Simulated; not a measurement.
# Mg2Mo2Pb3Sn, r2SCAN: a self-consistent calculation at fixed positions

Program: an electronic-structure code (development build), plane waves with its own PAW datasets. The cell is a crystal's, with a point defect. It was generated, and needn't be a real material.

## Input

Lengths are in Å, energies in eV and positions fractional. Keys for the starting density, mixing and convergence are left out.

```yaml
crystal:
  lattice:
    - [3.679046, -0.003187, 0.022333]
    - [-1.842276, 3.192576, 0.017118]
    - [0.080945, 0.118375, 13.329808]
  atoms:
    - { symbol: Mg, position: [0.012992, 0.031679, 0.010338] }
    - { symbol: Mg, position: [0.015437, 0.982214, 0.485484] }
    - { symbol: Mo, position: [0.285624, 0.69889, 0.746705] }
    - { symbol: Mo, position: [0.669293, 0.399649, 0.252472] }
    - { symbol: Pb, position: [0.307168, 0.599302, 0.140787] }
    - { symbol: Pb, position: [0.688552, 0.367761, 0.62443] }
    - { symbol: Sn, position: [0.330824, 0.661601, 0.373057] }
    - { symbol: Pb, position: [0.734477, 0.404985, 0.868969] }
kpoints:
  mp_grid: { grid: [6, 6, 2], shift: [0.5, 0.5, 0.0] }
magnetization:
  spin_polarized: false
scf:
  occupations: { method: methfessel_paxton, width: 0.1073 }
  lower_state_search: "off"
hamiltonian:
  pseudopotentials: { kind: paw }
  xc: r2scan
basis:
  ecutwfc: 500
```

## Result

- Free energy: -55579.6369 eV per cell, -6947.4546 eV per atom (its zero depends on the PAW datasets)
- Energy extrapolated to zero smearing: -55579.6373 eV per cell
- Valence electrons: 104
- k-points at the start of the run: 36
- Spin: not polarised

Electrons near each atom are the smooth valence density's integral over a sphere (radii in Å: Mg 1.40, Mo 1.40, Pb 1.40, Sn 1.40). The spheres may overlap, only waves up to 11 Å⁻¹ are summed, and the values aren't ionic charges.

| Atom | Electrons |
|---|---|
| Mg 1 | 9.12 |
| Mg 2 | 9.25 |
| Mo 3 | 12.95 |
| Mo 4 | 13.06 |
| Pb 5 | 12.67 |
| Pb 6 | 12.46 |
| Sn 7 | 12.76 |
| Pb 8 | 12.50 |

Long-wave Fourier components of the smooth valence density, as its integral over the cell times exp(-iG·r), in electrons:

| h k l | d, Å | Re | Im |
|---|---|---|---|
| 0 0 1 | 13.328 | -1.80 | -2.26 |
| 0 0 2 | 6.664 | -10.1 | 0.78 |
| 0 0 3 | 4.442 | -0.82 | -2.19 |
| 0 0 4 | 3.332 | -2.03 | 2.34 |
| 0 1 0 | 3.191 | -18.2 | 3.99 |
| 1 -1 0 | 3.190 | -7.37 | -3.65 |
| 1 0 0 | 3.184 | -2.16 | -1.84 |
| 0 1 1 | 3.115 | 1.98 | -0.80 |
| 1 0 1 | 3.111 | -4.02 | 4.36 |
| 1 -1 1 | 3.103 | 10.5 | -5.35 |
| 1 -1 -1 | 3.101 | -7.05 | 10.0 |
| 0 1 -1 | 3.091 | -4.98 | -5.91 |
| 1 0 -1 | 3.084 | 9.57 | -2.64 |
| 0 1 2 | 2.898 | 19.8 | -3.22 |

This state isn't known to be the ground state.
